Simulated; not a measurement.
# CeNi2Si2, r2SCAN +U: a self-consistent calculation at fixed positions

Program: an electronic-structure code (development build), plane waves with its own PAW datasets. The cell is a known structure type with other elements put in, at an estimated volume. It was generated, and needn't be a real material.

## Input

Lengths are in Å, energies in eV and positions fractional. Keys for the starting density, mixing and convergence are left out.

```yaml
crystal:
  lattice:
    - [4.064845, 0.0, 0.0]
    - [-2.032423, 3.520261, 0.0]
    - [0.0, 0.0, 6.503559]
  atoms:
    - { symbol: Ce, position: [0.0, 0.0, 0.0], spin: 1.0 }
    - { symbol: Ni, position: [0.3333, 0.6667, 0.6418], spin: 2.0 }
    - { symbol: Ni, position: [0.6667, 0.3333, 0.3582], spin: -2.0 }
    - { symbol: Si, position: [0.3333, 0.6667, 0.2643] }
    - { symbol: Si, position: [0.6667, 0.3333, 0.7357] }
kpoints:
  mp_grid: { grid: [5, 5, 3], shift: [0.0, 0.0, 0.5] }
magnetization:
  spin_polarized: true
scf:
  occupations: { method: fermi_dirac }
hamiltonian:
  pseudopotentials: { kind: paw }
  xc: r2scan
  hubbard:
    sites:
      - { species: Ce, l: f, u_eff: 2.08 }
      - { species: Ni, l: d, u_eff: 1.22 }
    projectors: all-electron-ortho-atomic
basis:
  ecutwfc: 500
```

## Result

- Free energy: -19558.5223 eV per cell, -3911.7045 eV per atom (its zero depends on the PAW datasets)
- Energy extrapolated to zero smearing: -19558.4817 eV per cell
- Valence electrons: 56
- k-points at the start of the run: 24
- Spin: collinear
- Total spin moment of the cell: about 1.0 μB

Electrons near each atom are the smooth valence density's integral over a sphere (radii in Å: Ce 1.40, Ni 1.38, Si 1.40). The spheres may overlap, only waves up to 11 Å⁻¹ are summed, and the values aren't ionic charges. The spin moments are the program's own, from other spheres that don't overlap.

| Atom | Electrons | Spin moment, μB |
|---|---|---|
| Ce 1 | 9.39 | 0.92 |
| Ni 2 | 17.60 | 0.00 |
| Ni 3 | 17.60 | -0.01 |
| Si 4 | 3.41 | 0.00 |
| Si 5 | 3.41 | 0.00 |

Long-wave Fourier components of the smooth valence density, as its integral over the cell times exp(-iG·r), in electrons:

| h k l | d, Å | Re | Im |
|---|---|---|---|
| 0 0 1 | 6.504 | -12.2 | 0.00 |
| 1 0 0 | 3.520 | -10.4 | 0.00 |
| 0 1 0 | 3.520 | -10.4 | 0.00 |
| 1 -1 0 | 3.520 | -10.4 | 0.00 |
| 0 0 2 | 3.252 | -3.34 | 0.00 |
| 0 1 1 | 3.096 | -3.17 | 0.00 |
| 0 1 -1 | 3.096 | 30.2 | 0.00 |
| 1 0 1 | 3.096 | 30.2 | 0.00 |
| 1 0 -1 | 3.096 | -3.17 | 0.00 |
| 1 -1 1 | 3.096 | -3.15 | 0.00 |
| 1 -1 -1 | 3.096 | 30.2 | 0.00 |
| 1 0 2 | 2.389 | -14.4 | 0.00 |
| 1 0 -2 | 2.389 | 25.9 | 0.00 |
| 0 1 2 | 2.389 | 25.9 | 0.00 |

This state isn't known to be the ground state. An open f shell has many self-consistent states, and a run often ends in a higher one.
